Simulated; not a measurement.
# Ga4Li4S8, PBE: a self-consistent calculation at fixed positions

Program: an electronic-structure code (development build), plane waves with its own PAW datasets. The cell is strained, with displaced atoms. It was generated, and needn't be a real material. It carries a charge of -2 e.

## Input

Lengths are in Å, energies in eV and positions fractional. Keys for the starting density, mixing and convergence are left out.

```yaml
crystal:
  lattice:
    - [6.433832, 0.015648, -0.002489]
    - [0.01889, 7.786499, 0.025788]
    - [-0.002376, 0.020391, 6.161043]
  atoms:
    - { symbol: Ga, position: [0.091561, 0.87514, 0.617684] }
    - { symbol: Ga, position: [0.946925, 0.122061, 0.141605] }
    - { symbol: Ga, position: [0.43935, 0.374654, 0.13962] }
    - { symbol: Ga, position: [0.566845, 0.626577, 0.610944] }
    - { symbol: Li, position: [0.395349, 0.842926, 0.139694] }
    - { symbol: Li, position: [0.5661, 0.104166, 0.616157] }
    - { symbol: Li, position: [0.064362, 0.363854, 0.61904] }
    - { symbol: Li, position: [0.927305, 0.597476, 0.12722] }
    - { symbol: S, position: [0.061554, 0.870229, 0.011339] }
    - { symbol: S, position: [0.94459, 0.122527, 0.492567] }
    - { symbol: S, position: [0.448395, 0.380379, 0.497722] }
    - { symbol: S, position: [0.573697, 0.609563, 0.980419] }
    - { symbol: S, position: [0.915999, 0.640415, 0.499598] }
    - { symbol: S, position: [0.126157, 0.388635, 0.008638] }
    - { symbol: S, position: [0.548383, 0.133186, 0.007065] }
    - { symbol: S, position: [0.39463, 0.873001, 0.501775] }
kpoints:
  mp_grid: { grid: [3, 3, 3], shift: [0.5, 0.5, 0.5] }
magnetization:
  spin_polarized: false
scf:
  occupations: { method: fermi_dirac, width: 0.0594 }
  lower_state_search: "off"
hamiltonian:
  pseudopotentials: { kind: paw }
  xc: pbe
total_charge: -2
basis:
  ecutwfc: 420
```

## Result

- Free energy: -23167.2259 eV per cell, -1447.9516 eV per atom (its zero depends on the PAW datasets)
- Energy extrapolated to zero smearing: -23167.1770 eV per cell
- Valence electrons: 114
- k-points at the start of the run: 14
- Spin: not polarised

Electrons near each atom are the smooth valence density's integral over a sphere (radii in Å: Ga 1.40, Li 1.40, S 1.32). The spheres may overlap, only waves up to 11 Å⁻¹ are summed, and the values aren't ionic charges.

| Atom | Electrons |
|---|---|
| Ga 1 | 12.59 |
| Ga 2 | 12.35 |
| Ga 3 | 12.77 |
| Ga 4 | 12.49 |
| Li 5 | 3.16 |
| Li 6 | 3.04 |
| Li 7 | 3.05 |
| Li 8 | 3.23 |
| S 9 | 5.49 |
| S 10 | 5.60 |
| S 11 | 5.57 |
| S 12 | 5.53 |
| S 13 | 5.49 |
| S 14 | 5.55 |
| S 15 | 5.46 |
| S 16 | 5.67 |

Long-wave Fourier components of the smooth valence density, as the integral over the cell of the density times exp(-iG·r), in electrons:

| h k l | d, Å | Re | Im |
|---|---|---|---|
| 0 1 0 | 7.786 | -0.77 | 0.75 |
| 1 0 0 | 6.434 | -1.09 | -4.74 |
| 0 0 1 | 6.161 | -2.91 | -3.57 |
| 1 1 0 | 4.972 | 24.6 | -1.94 |
| 1 -1 0 | 4.948 | 23.9 | -3.57 |
| 0 1 1 | 4.847 | -19.7 | -17.6 |
| 0 1 -1 | 4.816 | 16.5 | -17.6 |
| 1 0 -1 | 4.452 | -0.09 | 0.72 |
| 1 0 1 | 4.448 | 0.11 | -2.12 |
| 0 2 0 | 3.893 | 0.55 | -0.07 |
| 1 1 1 | 3.876 | 4.74 | 7.98 |
| 1 -1 -1 | 3.867 | -5.61 | 8.56 |
| 1 1 -1 | 3.862 | -9.80 | 11.6 |
| 1 -1 1 | 3.849 | 7.03 | 3.82 |

This state isn't known to be the ground state.
